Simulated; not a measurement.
# F6SeCs2Na, r2SCAN: a self-consistent calculation at fixed positions

Program: an electronic-structure code (development build), plane waves with its own PAW datasets. The cell is a known structure type with other elements put in, at an estimated volume. It was generated, and needn't be a real material.

## Input

Lengths are in Å, energies in eV and positions fractional. Keys for the starting density, mixing and convergence are left out.

```yaml
crystal:
  lattice:
    - [0.0, 4.53983, 4.53983]
    - [4.53983, 0.0, 4.53983]
    - [4.53983, 4.53983, 0.0]
  atoms:
    - { symbol: F, position: [0.75, 0.25, 0.25] }
    - { symbol: F, position: [0.25, 0.75, 0.25] }
    - { symbol: F, position: [0.25, 0.75, 0.75] }
    - { symbol: F, position: [0.75, 0.25, 0.75] }
    - { symbol: F, position: [0.25, 0.25, 0.75] }
    - { symbol: F, position: [0.75, 0.75, 0.25] }
    - { symbol: Se, position: [0.0, 0.0, 0.0] }
    - { symbol: Cs, position: [0.25, 0.25, 0.25] }
    - { symbol: Cs, position: [0.75, 0.75, 0.75] }
    - { symbol: Na, position: [0.5, 0.5, 0.5] }
kpoints:
  mp_grid: { grid: [4, 4, 4], shift: [0.0, 0.0, 0.0] }
magnetization:
  spin_polarized: false
scf:
  occupations: { method: gaussian, width: 0.0113 }
  lower_state_search: "off"
hamiltonian:
  pseudopotentials: { kind: paw }
  xc: r2scan
basis:
  ecutwfc: 500
```

## Result

- Free energy: -23201.7002 eV per cell, -2320.1700 eV per atom (its zero depends on the PAW datasets)
- Energy extrapolated to zero smearing: -23201.6993 eV per cell
- Valence electrons: 85
- k-points at the start of the run: 8
- Spin: not polarised

Electrons near each atom are the smooth valence density's integral over a sphere (radii in Å: F 0.96, Se 1.40, Cs 1.40, Na 1.40). The spheres may overlap, only waves up to 11 Å⁻¹ are summed, and the values aren't ionic charges.

| Atom | Electrons |
|---|---|
| F 1 | 6.64 |
| F 2 | 6.64 |
| F 3 | 6.64 |
| F 4 | 6.64 |
| F 5 | 6.64 |
| F 6 | 6.64 |
| Se 7 | 14.32 |
| Cs 8 | 6.69 |
| Cs 9 | 6.69 |
| Na 10 | 8.42 |

Long-wave Fourier components of the smooth valence density, as its integral over the cell times exp(-iG·r), in electrons:

| h k l | d, Å | Re | Im |
|---|---|---|---|
| 0 1 0 | 5.242 | 5.58 | 0.00 |
| 1 0 0 | 5.242 | 5.58 | 0.00 |
| 0 0 1 | 5.242 | 5.58 | 0.00 |
| 1 1 1 | 5.242 | 5.58 | 0.00 |
| 1 1 0 | 4.540 | 22.5 | 0.00 |
| 0 1 1 | 4.540 | 22.5 | 0.00 |
| 1 0 1 | 4.540 | 22.5 | 0.00 |
| 1 -1 0 | 3.210 | 13.2 | 0.00 |
| 1 2 1 | 3.210 | 13.2 | 0.00 |
| 2 1 1 | 3.210 | 13.2 | 0.00 |
| 0 1 -1 | 3.210 | 13.2 | 0.00 |
| 1 0 -1 | 3.210 | 13.2 | 0.00 |
| 1 1 2 | 3.210 | 13.2 | 0.00 |
| 2 2 1 | 2.738 | 3.59 | 0.00 |

This state isn't known to be the ground state.
